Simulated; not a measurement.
# Li3BrAl, r2SCAN: a self-consistent calculation at fixed positions

Program: an electronic-structure code (development build), plane waves with its own PAW datasets. The cell is a known structure type with other elements put in, at an estimated volume. It was generated, and needn't be a real material.

## Input

Lengths are in Å, energies in eV and positions fractional. Keys for the starting density, mixing and convergence are left out.

```yaml
crystal:
  lattice:
    - [4.260894, 0.0, 0.0]
    - [0.0, 4.260894, 0.0]
    - [0.0, 0.0, 4.260894]
  atoms:
    - { symbol: Li, position: [0.5, 0.0, 0.0] }
    - { symbol: Li, position: [0.0, 0.5, 0.0] }
    - { symbol: Li, position: [0.0, 0.0, 0.5] }
    - { symbol: Br, position: [0.5, 0.5, 0.5] }
    - { symbol: Al, position: [0.0, 0.0, 0.0] }
kpoints:
  mp_grid: { grid: [4, 4, 4], shift: [0.5, 0.5, 0.5] }
magnetization:
  spin_polarized: false
scf:
  occupations: { method: fermi_dirac }
  lower_state_search: "off"
hamiltonian:
  pseudopotentials: { kind: paw }
  xc: r2scan
basis:
  ecutwfc: 500
```

## Result

- Free energy: -3945.2122 eV per cell, -789.0424 eV per atom (its zero depends on the PAW datasets)
- Energy extrapolated to zero smearing: -3945.1693 eV per cell
- Valence electrons: 19
- k-points at the start of the run: 4
- Spin: not polarised

Electrons near each atom are the smooth valence density's integral over a sphere (radii in Å: Li 1.40, Br 1.40, Al 1.40). The spheres may overlap, only waves up to 11 Å⁻¹ are summed, and the values aren't ionic charges.

| Atom | Electrons |
|---|---|
| Li 1 | 3.08 |
| Li 2 | 3.08 |
| Li 3 | 3.08 |
| Br 4 | 5.98 |
| Al 5 | 2.46 |

Long-wave Fourier components of the smooth valence density, as its integral over the cell times exp(-iG·r), in electrons:

| h k l | d, Å | Re | Im |
|---|---|---|---|
| 0 0 1 | 4.261 | -0.80 | 0.00 |
| 0 1 0 | 4.261 | -0.80 | 0.00 |
| 1 0 0 | 4.261 | -0.80 | 0.00 |
| 0 1 1 | 3.013 | 1.62 | 0.00 |
| 0 1 -1 | 3.013 | 1.62 | 0.00 |
| 1 0 1 | 3.013 | 1.62 | 0.00 |
| 1 0 -1 | 3.013 | 1.62 | 0.00 |
| 1 1 0 | 3.013 | 1.62 | 0.00 |
| 1 -1 0 | 3.013 | 1.62 | 0.00 |
| 1 1 1 | 2.460 | -6.59 | 0.00 |
| 1 1 -1 | 2.460 | -6.59 | 0.00 |
| 1 -1 1 | 2.460 | -6.59 | 0.00 |
| 1 -1 -1 | 2.460 | -6.59 | 0.00 |
| 0 0 2 | 2.130 | 5.44 | 0.00 |

This state isn't known to be the ground state.
